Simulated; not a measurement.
# Li2Fe2Se4, PBE +U: a self-consistent calculation at fixed positions

Program: an electronic-structure code (development build), plane waves with its own PAW datasets. The cell is a known structure type with other elements put in, at an estimated volume. It was generated, and needn't be a real material.

## Input

Lengths are in Å, energies in eV and positions fractional. Keys for the starting density, mixing and convergence are left out.

```yaml
crystal:
  lattice:
    - [0.0, 6.23741739, 0.0]
    - [3.60118151, 0.0, 0.0]
    - [0.0, -2.07913846, 6.55982763]
  atoms:
    - { symbol: Li, position: [0.0, 0.5, 0.5] }
    - { symbol: Li, position: [0.5, 0.0, 0.5] }
    - { symbol: Fe, position: [0.0, 0.0, 0.0], spin: 4.0 }
    - { symbol: Fe, position: [0.5, 0.5, 0.0], spin: -4.0 }
    - { symbol: Se, position: [0.2656, 0.0, 0.7968] }
    - { symbol: Se, position: [0.7656, 0.5, 0.7968] }
    - { symbol: Se, position: [0.2344, 0.5, 0.2032] }
    - { symbol: Se, position: [0.7344, 0.0, 0.2032] }
kpoints:
  mp_grid: { grid: [3, 5, 3], shift: [0.5, 0.5, 0.5] }
magnetization:
  spin_polarized: true
scf:
  occupations: { method: fermi_dirac, width: 0.0564 }
  lower_state_search: "off"
hamiltonian:
  pseudopotentials: { kind: paw }
  xc: pbe
  hubbard:
    projectors: all-electron-ortho-atomic
    sites: [{ species: Fe, l: d, u_eff: 2.41 }]
basis:
  ecutwfc: 420
```

## Result

- Free energy: -31248.0747 eV per cell, -3906.0093 eV per atom (its zero depends on the PAW datasets)
- Energy extrapolated to zero smearing: -31248.0562 eV per cell
- Valence electrons: 102
- k-points at the start of the run: 15
- Spin: collinear
- Total spin moment of the cell: about 0.0 μB

Electrons near each atom are the smooth valence density's integral over a sphere (radii in Å: Li 1.40, Fe 1.40, Se 1.40). The spheres may overlap, only waves up to 11 Å⁻¹ are summed, and the values aren't ionic charges. The spin moments are the program's own, from other spheres that don't overlap.

| Atom | Electrons | Spin moment, μB |
|---|---|---|
| Li 1 | 2.46 | -0.02 |
| Li 2 | 2.46 | 0.02 |
| Fe 3 | 15.62 | 2.91 |
| Fe 4 | 15.62 | -2.91 |
| Se 5 | 15.14 | -0.01 |
| Se 6 | 15.14 | 0.01 |
| Se 7 | 15.14 | 0.01 |
| Se 8 | 15.14 | -0.01 |

Long-wave Fourier components of the smooth valence density, as its integral over the cell times exp(-iG·r), in electrons:

| h k l | d, Å | Re | Im |
|---|---|---|---|
| 0 0 1 | 6.560 | 41.2 | 0.00 |
| 0 0 2 | 3.280 | -10.7 | 0.00 |
| 1 1 0 | 3.080 | 15.1 | 0.00 |
| 1 -1 0 | 3.080 | 15.1 | 0.00 |
| 2 0 -1 | 3.080 | 15.1 | 0.00 |
| 1 1 -1 | 2.973 | -16.4 | 0.00 |
| 1 -1 -1 | 2.973 | -16.4 | 0.00 |
| 2 0 0 | 2.973 | -16.2 | 0.00 |
| 1 1 1 | 2.634 | 61.1 | 0.00 |
| 1 -1 1 | 2.634 | 61.1 | 0.00 |
| 2 0 -2 | 2.634 | 60.9 | 0.00 |
| 1 1 -2 | 2.444 | -1.03 | 0.00 |
| 1 -1 -2 | 2.444 | -1.03 | 0.00 |
| 2 0 1 | 2.444 | -0.80 | 0.00 |

This state isn't known to be the ground state.
